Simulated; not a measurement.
# Ru2N2Li2, r2SCAN: a self-consistent calculation at fixed positions

Program: an electronic-structure code (development build), plane waves with its own PAW datasets. The cell is a known structure type with other elements put in, at an estimated volume. It was generated, and needn't be a real material.

## Input

Lengths are in Å, energies in eV and positions fractional. Keys for the starting density, mixing and convergence are left out.

```yaml
crystal:
  lattice:
    - [1.95832542, 3.39191547, 3.68944729]
    - [-1.95832542, 3.39191547, 0.0]
    - [1.95832542, 3.39191547, -3.68944729]
  atoms:
    - { symbol: Ru, position: [0.33335, 0.6666, 0.33335], spin: 2.0 }
    - { symbol: Ru, position: [0.83335, 0.6666, 0.83335], spin: 2.0 }
    - { symbol: "N", position: [0.08335, 0.6666, 0.58335], spin: 0.0 }
    - { symbol: "N", position: [0.58335, 0.6666, 0.08335], spin: 0.0 }
    - { symbol: Li, position: [0.25, 0.0, 0.75], spin: 0.0 }
    - { symbol: Li, position: [0.75, 0.0, 0.25], spin: 0.0 }
kpoints:
  mp_grid: { grid: [4, 5, 4], shift: [0.5, 0.5, 0.5] }
magnetization:
  spin_polarized: true
scf:
  occupations: { method: fermi_dirac, width: 0.0389 }
hamiltonian:
  pseudopotentials: { kind: paw }
  xc: r2scan
basis:
  ecutwfc: 500
```

## Result

- Free energy: -12959.3753 eV per cell, -2159.8959 eV per atom (its zero depends on the PAW datasets)
- Energy extrapolated to zero smearing: -12959.3654 eV per cell
- Valence electrons: 48
- k-points at the start of the run: 40 (the crystal's symmetry wasn't imposed)
- Spin: collinear
- Total spin moment of the cell: about 1.4 μB

Electrons near each atom are the smooth valence density's integral over a sphere (radii in Å: Ru 1.40, N 1.02, Li 1.40). The spheres may overlap, only waves up to 11 Å⁻¹ are summed, and the values aren't ionic charges. The spin moments are the program's own, from other spheres that don't overlap.

| Atom | Electrons | Spin moment, μB |
|---|---|---|
| Ru 1 | 15.44 | 0.57 |
| Ru 2 | 15.47 | 0.30 |
| N 3 | 5.03 | 0.01 |
| N 4 | 5.03 | 0.01 |
| Li 5 | 2.79 | 0.00 |
| Li 6 | 2.79 | 0.00 |

Long-wave Fourier components of the smooth valence density, as its integral over the cell times exp(-iG·r), in electrons:

| h k l | d, Å | Re | Im |
|---|---|---|---|
| 0 0 1 | 4.994 | 0.01 | 0.03 |
| 1 0 0 | 4.994 | 0.01 | 0.03 |
| 1 0 -1 | 3.689 | 10.7 | 0.00 |
| 0 1 0 | 3.392 | -10.3 | 24.6 |
| 1 0 1 | 3.392 | -10.3 | 24.7 |
| 1 1 1 | 3.392 | -10.3 | -24.7 |
| 0 0 2 | 2.497 | -8.41 | 8.84 |
| 1 1 -1 | 2.497 | -8.41 | 8.83 |
| 1 -1 -1 | 2.497 | -8.41 | -8.83 |
| 2 0 0 | 2.497 | -8.41 | 8.84 |
| 0 1 2 | 2.497 | -8.41 | -8.84 |
| 2 1 0 | 2.497 | -8.41 | -8.84 |
| 1 0 -2 | 2.312 | 0.02 | -0.04 |
| 2 0 -1 | 2.312 | 0.02 | 0.04 |

This state isn't known to be the ground state.
